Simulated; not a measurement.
# Ni2Cl4, PBE +U with spin-orbit coupling: a self-consistent calculation at fixed positions

Program: an electronic-structure code (development build), plane waves with its own PAW datasets. The cell is strained, with displaced atoms. It was generated, and needn't be a real material.

## Input

Lengths are in Å, energies in eV and positions fractional. Keys for the starting density, mixing and convergence are left out.

```yaml
crystal:
  lattice:
    - [5.313861, 3.170752, 0.109907]
    - [-1.63454, 2.9339, 0.040316]
    - [-0.010431, -1.88443, 5.916227]
  atoms:
    - { symbol: Ni, position: [0.022332, 0.981016, 0.011913], spin: 2, spin_axis: [0.40589, -0.04492, 0.91282] }
    - { symbol: Ni, position: [0.466586, 0.450272, 0.977655], spin: 2, spin_axis: [0.36556, 0.47469, -0.80065] }
    - { symbol: Cl, position: [0.119981, 0.275624, 0.70825] }
    - { symbol: Cl, position: [0.66283, 0.868781, 0.779085] }
    - { symbol: Cl, position: [0.360947, 0.090065, 0.255595] }
    - { symbol: Cl, position: [0.886279, 0.580213, 0.282912] }
kpoints:
  mp_grid: { grid: [3, 6, 3], shift: [0.0, 0.5, 0.0] }
magnetization:
  noncollinear: true
  spin_orbit: true
scf:
  occupations: { method: fermi_dirac }
hamiltonian:
  pseudopotentials: { kind: paw_fr }
  xc: pbe
  hubbard:
    projectors: all-electron-ortho-atomic
    sites: [{ species: Ni, l: d, u_eff: 3.58 }]
basis:
  ecutwfc: 420
```

## Result

- Free energy: -15999.1501 eV per cell, -2666.5250 eV per atom (its zero depends on the PAW datasets)
- Energy extrapolated to zero smearing: -15999.1499 eV per cell
- Valence electrons: 64
- k-points at the start of the run: 54
- Spin: spinor wavefunctions
- Total spin moment of the cell: about (-0.4, -0.5, -0.1) μB

Electrons near each atom are the smooth valence density's integral over a sphere (radii in Å: Ni 1.38, Cl 1.28). The spheres may overlap, only waves up to 11 Å⁻¹ are summed, and the values aren't ionic charges. The spin moments are the program's own, under a smooth weight round each atom that overlaps its neighbours', so an atom can show some of a neighbour's spin and they needn't add up to the total.

| Atom | Electrons | Spin moment (x, y, z), μB |
|---|---|---|
| Ni 1 | 17.03 | -0.07, -0.50, 1.46 |
| Ni 2 | 16.96 | -0.28, 0.09, -1.54 |
| Cl 3 | 6.17 | -0.01, -0.03, 0.03 |
| Cl 4 | 6.21 | -0.02, -0.01, -0.06 |
| Cl 5 | 6.20 | -0.02, -0.01, -0.05 |
| Cl 6 | 6.15 | -0.01, -0.04, 0.08 |

Eigenvalues of the Hubbard occupation matrices (spin and orbital together):

- Ni 1 3d: 0.20 0.21 0.99 1.00 1.00 1.00 1.00 1.00 1.00 1.00
- Ni 2 3d: 0.17 0.22 1.00 1.00 1.00 1.00 1.00 1.00 1.00 1.00

Long-wave Fourier components of the smooth valence density, as its integral over the cell times exp(-iG·r), in electrons:

| h k l | d, Å | Re | Im |
|---|---|---|---|
| 1 0 0 | 6.128 | 2.16 | -5.37 |
| 0 0 1 | 5.951 | 30.7 | 0.86 |
| 1 0 -1 | 4.595 | -0.63 | -1.38 |
| 1 0 1 | 4.004 | -2.76 | -6.86 |
| 0 1 0 | 3.249 | 2.46 | -3.81 |
| 0 1 -1 | 3.212 | 0.53 | -0.59 |
| 2 0 0 | 3.064 | 23.8 | 2.06 |
| 0 0 2 | 2.975 | 13.2 | 2.83 |
| 1 1 -1 | 2.928 | 26.7 | 5.86 |
| 2 0 -1 | 2.890 | 12.6 | 1.67 |
| 1 -1 0 | 2.878 | 26.9 | -5.16 |
| 1 1 0 | 2.864 | 12.4 | 3.26 |
| 1 0 -2 | 2.833 | 2.13 | 1.88 |
| 1 -1 1 | 2.768 | 13.8 | 0.78 |

This state isn't known to be the ground state.
